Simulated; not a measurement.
# Si2Rh4Ce2, PBE: a self-consistent calculation at fixed positions

Program: an electronic-structure code (development build), plane waves with its own PAW datasets. The cell is strained, with displaced atoms. It was generated, and needn't be a real material.

## Input

Lengths are in Å, energies in eV and positions fractional. Keys for the starting density, mixing and convergence are left out.

```yaml
crystal:
  lattice:
    - [3.916954, -0.096623, 0.058126]
    - [2.170428, -8.879358, -0.175955]
    - [-0.058502, -0.094068, -4.048621]
  atoms:
    - { symbol: Si, position: [0.306799, 0.364628, 0.804215] }
    - { symbol: Si, position: [0.682124, 0.624759, 0.249949] }
    - { symbol: Rh, position: [0.721354, 0.495082, 0.74597] }
    - { symbol: Rh, position: [0.300787, 0.452373, 0.24963] }
    - { symbol: Ce, position: [0.07752, 0.78965, 0.7598] }
    - { symbol: Ce, position: [0.904788, 0.199303, 0.230926] }
    - { symbol: Rh, position: [0.487597, 0.07796, 0.769012] }
    - { symbol: Rh, position: [0.572066, 0.897391, 0.264515] }
kpoints:
  mp_grid: { grid: [5, 2, 5], shift: [0.0, 0.0, 0.0] }
magnetization:
  spin_polarized: false
scf:
  occupations: { method: fermi_dirac }
  lower_state_search: "off"
hamiltonian:
  pseudopotentials: { kind: paw }
  xc: pbe
basis:
  ecutwfc: 420
```

## Result

- Free energy: -40040.1579 eV per cell, -5005.0197 eV per atom (its zero depends on the PAW datasets)
- Energy extrapolated to zero smearing: -40039.9854 eV per cell
- Valence electrons: 100
- k-points at the start of the run: 26
- Spin: not polarised

Electrons near each atom are the smooth valence density's integral over a sphere (radii in Å: Si 1.40, Rh 1.40, Ce 1.40). The spheres may overlap, only waves up to 11 Å⁻¹ are summed, and the values aren't ionic charges.

| Atom | Electrons |
|---|---|
| Si 1 | 4.84 |
| Si 2 | 3.95 |
| Rh 3 | 16.83 |
| Rh 4 | 16.93 |
| Ce 5 | 9.40 |
| Ce 6 | 9.42 |
| Rh 7 | 16.40 |
| Rh 8 | 16.46 |

Long-wave Fourier components of the smooth valence density, as its integral over the cell times exp(-iG·r), in electrons:

| h k l | d, Å | Re | Im |
|---|---|---|---|
| 0 1 0 | 8.816 | -3.19 | -3.09 |
| 0 2 0 | 4.408 | 23.2 | 9.41 |
| 0 0 1 | 4.044 | 2.04 | -0.12 |
| 1 1 0 | 3.860 | -13.4 | 3.76 |
| 1 0 0 | 3.780 | -20.7 | 5.57 |
| 0 1 1 | 3.744 | 1.20 | -2.03 |
| 0 1 -1 | 3.611 | -0.15 | -2.36 |
| 1 2 0 | 3.334 | -16.6 | 0.28 |
| 1 -1 0 | 3.184 | -6.49 | 1.96 |
| 0 2 1 | 3.053 | 17.1 | 2.58 |
| 0 3 0 | 2.939 | -24.8 | -10.4 |
| 0 2 -1 | 2.912 | -17.9 | -6.07 |
| 1 1 -1 | 2.821 | -6.94 | -0.88 |
| 1 0 -1 | 2.818 | 8.83 | -1.70 |

This state isn't known to be the ground state.
